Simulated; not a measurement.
# N8As2Tb2, a composed functional: a self-consistent calculation at fixed positions

Program: an electronic-structure code (development build), plane waves with its own PAW datasets. The cell is a known structure type with other elements put in, at an estimated volume. It was generated, and needn't be a real material.

## Input

Lengths are in Å, energies in eV and positions fractional. Keys for the starting density, mixing and convergence are left out.

```yaml
crystal:
  lattice:
    - [-3.547376, 3.547376, 3.16343]
    - [3.547376, -3.547376, 3.16343]
    - [3.547376, 3.547376, -3.16343]
  atoms:
    - { symbol: "N", position: [0.508, 0.327, 0.181] }
    - { symbol: "N", position: [0.077, 0.396, 0.319] }
    - { symbol: "N", position: [0.146, 0.327, 0.819] }
    - { symbol: "N", position: [0.077, 0.758, 0.681] }
    - { symbol: "N", position: [0.242, 0.923, 0.319] }
    - { symbol: "N", position: [0.673, 0.492, 0.819] }
    - { symbol: "N", position: [0.604, 0.923, 0.681] }
    - { symbol: "N", position: [0.673, 0.854, 0.181] }
    - { symbol: As, position: [0.5, 0.5, 0.0] }
    - { symbol: As, position: [0.25, 0.75, 0.5] }
    - { symbol: Tb, position: [0.0, 0.0, 0.0] }
    - { symbol: Tb, position: [0.75, 0.25, 0.5] }
kpoints:
  mp_grid: { grid: [4, 4, 4], shift: [0.0, 0.0, 0.0] }
magnetization:
  spin_polarized: false
scf:
  occupations: { method: fermi_dirac, width: 0.0638 }
  lower_state_search: "off"
hamiltonian:
  pseudopotentials: { kind: paw }
  xc:
    exchange: { pbe: { weight: 1.0, kappa: 0.976, mu: 0.1704 } }
    correlation: pbe
basis:
  ecutwfc: 420
```

## Result

- Free energy: -32467.2415 eV per cell, -2705.6035 eV per atom (its zero depends on the PAW datasets)
- Energy extrapolated to zero smearing: -32466.9423 eV per cell
- Valence electrons: 108
- k-points at the start of the run: 13
- Spin: not polarised

Electrons near each atom are the smooth valence density's integral over a sphere (radii in Å: N 1.02, As 1.40, Tb 1.40). The spheres may overlap, only waves up to 11 Å⁻¹ are summed, and the values aren't ionic charges.

| Atom | Electrons |
|---|---|
| N 1 | 4.87 |
| N 2 | 4.87 |
| N 3 | 4.87 |
| N 4 | 4.87 |
| N 5 | 4.87 |
| N 6 | 4.87 |
| N 7 | 4.87 |
| N 8 | 4.87 |
| As 9 | 16.83 |
| As 10 | 16.83 |
| Tb 11 | 17.02 |
| Tb 12 | 17.02 |

Long-wave Fourier components of the smooth valence density, as its integral over the cell times exp(-iG·r), in electrons:

| h k l | d, Å | Re | Im |
|---|---|---|---|
| 0 1 0 | 4.722 | 1.53 | -1.53 |
| 0 1 -1 | 4.722 | 1.53 | 1.53 |
| 1 0 0 | 4.722 | 1.53 | 1.53 |
| 1 0 -1 | 4.722 | 1.53 | -1.53 |
| 1 -1 -1 | 3.547 | 52.9 | 0.00 |
| 1 -1 1 | 3.547 | 52.9 | 0.00 |
| 0 1 1 | 2.836 | -3.92 | -3.92 |
| 1 -2 0 | 2.836 | -3.92 | 3.92 |
| 1 -2 1 | 2.836 | -3.92 | -3.92 |
| 2 -1 -1 | 2.836 | -3.92 | -3.92 |
| 0 1 -2 | 2.836 | -3.92 | 3.92 |
| 1 0 1 | 2.836 | -3.92 | 3.92 |
| 1 0 -2 | 2.836 | -3.92 | -3.92 |
| 2 -1 0 | 2.836 | -3.92 | 3.92 |

This state isn't known to be the ground state.
